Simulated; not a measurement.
# Hg2P2S6, PBEsol: a self-consistent calculation at fixed positions

Program: an electronic-structure code (development build), plane waves with its own PAW datasets. The cell is a known structure type with other elements put in, at an estimated volume, with no exact symmetry. It was generated, and needn't be a real material.

## Input

Lengths are in Å, energies in eV and positions fractional. Keys for the starting density, mixing and convergence are left out.

```yaml
crystal:
  lattice:
    - [3.08294702, 5.27823279, -0.00063723]
    - [-3.03834301, 5.25248144, -0.02250584]
    - [-3.03038458, 1.72829327, 6.46622755]
  atoms:
    - { symbol: Hg, position: [0.31968, 0.343029, 0.988754] }
    - { symbol: Hg, position: [0.668867, 0.656357, 0.007489] }
    - { symbol: P, position: [0.062185, 0.888058, 0.165578] }
    - { symbol: P, position: [0.935008, 0.120012, 0.821231] }
    - { symbol: S, position: [0.755101, 0.138062, 0.259412] }
    - { symbol: S, position: [0.088932, 0.507604, 0.260405] }
    - { symbol: S, position: [0.401082, 0.837008, 0.255776] }
    - { symbol: S, position: [0.234397, 0.863764, 0.746973] }
    - { symbol: S, position: [0.903062, 0.49291, 0.740368] }
    - { symbol: S, position: [0.607188, 0.160084, 0.740639] }
kpoints:
  mp_grid: { grid: [4, 4, 3], shift: [0.5, 0.0, 0.5] }
magnetization:
  spin_polarized: false
scf:
  occupations: { method: fermi_dirac, width: 0.0108 }
  lower_state_search: "off"
hamiltonian:
  pseudopotentials: { kind: paw }
  xc: pbesol
basis:
  ecutwfc: 420
```

## Result

- Free energy: -34127.2210 eV per cell, -3412.7221 eV per atom (its zero depends on the PAW datasets)
- Energy extrapolated to zero smearing: -34127.2210 eV per cell
- Valence electrons: 86
- k-points at the start of the run: 24
- Spin: not polarised

Electrons near each atom are the smooth valence density's integral over a sphere (radii in Å: Hg 1.40, P 1.39, S 1.32). The spheres may overlap, only waves up to 11 Å⁻¹ are summed, and the values aren't ionic charges.

| Atom | Electrons |
|---|---|
| Hg 1 | 18.58 |
| Hg 2 | 18.59 |
| P 3 | 5.48 |
| P 4 | 5.78 |
| S 5 | 5.36 |
| S 6 | 5.40 |
| S 7 | 5.45 |
| S 8 | 5.48 |
| S 9 | 5.47 |
| S 10 | 5.50 |

Long-wave Fourier components of the smooth valence density, as the integral over the cell of the density times exp(-iG·r), in electrons:

| h k l | d, Å | Re | Im |
|---|---|---|---|
| 0 0 1 | 6.481 | 37.7 | 0.56 |
| 1 0 0 | 5.129 | -8.07 | -0.09 |
| 1 1 0 | 5.088 | -9.13 | -0.70 |
| 0 1 1 | 5.078 | -9.13 | 0.21 |
| 1 0 -1 | 4.653 | -10.3 | -1.09 |
| 0 1 0 | 4.651 | -11.6 | -0.14 |
| 1 1 1 | 4.621 | -11.0 | -0.54 |
| 1 0 1 | 3.593 | -12.1 | -0.45 |
| 1 1 -1 | 3.579 | -12.8 | -0.87 |
| 0 1 2 | 3.559 | -13.5 | -0.25 |
| 0 0 2 | 3.240 | 6.89 | 0.57 |
| 0 1 -1 | 3.142 | -17.1 | 0.24 |
| 1 0 -2 | 3.132 | -15.9 | -0.50 |
| 1 1 2 | 3.121 | -16.7 | -0.84 |

This state isn't known to be the ground state.
